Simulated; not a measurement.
# Au6Nd, r2SCAN: a self-consistent calculation at fixed positions

Program: an electronic-structure code (development build), plane waves with its own PAW datasets. The system is an isolated atom, molecule or cluster in a periodic box.

## Input

Lengths are in Å, energies in eV and positions fractional. Keys for the starting density, mixing and convergence are left out.

```yaml
crystal:
  lattice:
    - [16.907314, 0.0, 0.0]
    - [0.0, 16.907314, 0.0]
    - [0.0, 0.0, 16.907314]
  atoms:
    - { symbol: Au, position: [0.371641568, 0.425893696, 0.416462258] }
    - { symbol: Au, position: [0.371641568, 0.425893696, 0.583537742] }
    - { symbol: Au, position: [0.49999853, 0.64821483, 0.416462258] }
    - { symbol: Au, position: [0.49999853, 0.64821483, 0.583537742] }
    - { symbol: Au, position: [0.628356052, 0.425893696, 0.416462258] }
    - { symbol: Au, position: [0.628356052, 0.425893696, 0.583537742] }
    - { symbol: Nd, position: [0.5, 0.5, 0.5], spin: 3 }
kpoints:
  mp_grid: { grid: [1, 1, 1], shift: [0.0, 0.0, 0.0] }
magnetization:
  spin_polarized: true
scf:
  occupations: { method: fermi_dirac }
hamiltonian:
  pseudopotentials: { kind: paw }
  xc: r2scan
basis:
  ecutwfc: 500
```

## Result

- Free energy: -86317.8561 eV per cell, -12331.1223 eV per atom (its zero depends on the PAW datasets)
- Energy extrapolated to zero smearing: -86317.8402 eV per cell
- Valence electrons: 128
- k-points at the start of the run: 1 (the crystal's symmetry wasn't imposed)
- Spin: collinear
- Total spin moment of the cell: about 6.0 μB

Electrons near each atom are the smooth valence density's integral over a sphere (radii in Å: Au 1.40, Nd 1.40). The spheres may overlap, only waves up to 11 Å⁻¹ are summed, and the values aren't ionic charges. The spin moments are the program's own, from other spheres that don't overlap.

| Atom | Electrons | Spin moment, μB |
|---|---|---|
| Au 1 | 17.72 | 0.20 |
| Au 2 | 17.72 | 0.20 |
| Au 3 | 17.72 | 0.20 |
| Au 4 | 17.72 | 0.20 |
| Au 5 | 17.72 | 0.20 |
| Au 6 | 17.72 | 0.20 |
| Nd 7 | 11.50 | 3.15 |

Long-wave Fourier components of the smooth valence density, as its integral over the cell times exp(-iG·r), in electrons:

| h k l | d, Å | Re | Im |
|---|---|---|---|
| 0 0 1 | 16.907 | -111 | 0.00 |
| 0 1 0 | 16.907 | -103 | -3.56 |
| 1 0 0 | 16.907 | -103 | 0.00 |
| 0 1 1 | 11.955 | 89.0 | 3.03 |
| 0 1 -1 | 11.955 | 89.0 | 3.03 |
| 1 0 1 | 11.955 | 89.0 | 0.00 |
| 1 0 -1 | 11.955 | 89.0 | 0.00 |
| 1 1 0 | 11.955 | 80.5 | -6.62 |
| 1 -1 0 | 11.955 | 80.5 | 6.62 |
| 1 1 1 | 9.761 | -70.1 | 5.64 |
| 1 1 -1 | 9.761 | -70.1 | 5.64 |
| 1 -1 1 | 9.761 | -70.1 | -5.64 |
| 1 -1 -1 | 9.761 | -70.1 | -5.64 |
| 0 0 2 | 8.454 | 65.7 | 0.00 |

This state isn't known to be the ground state.
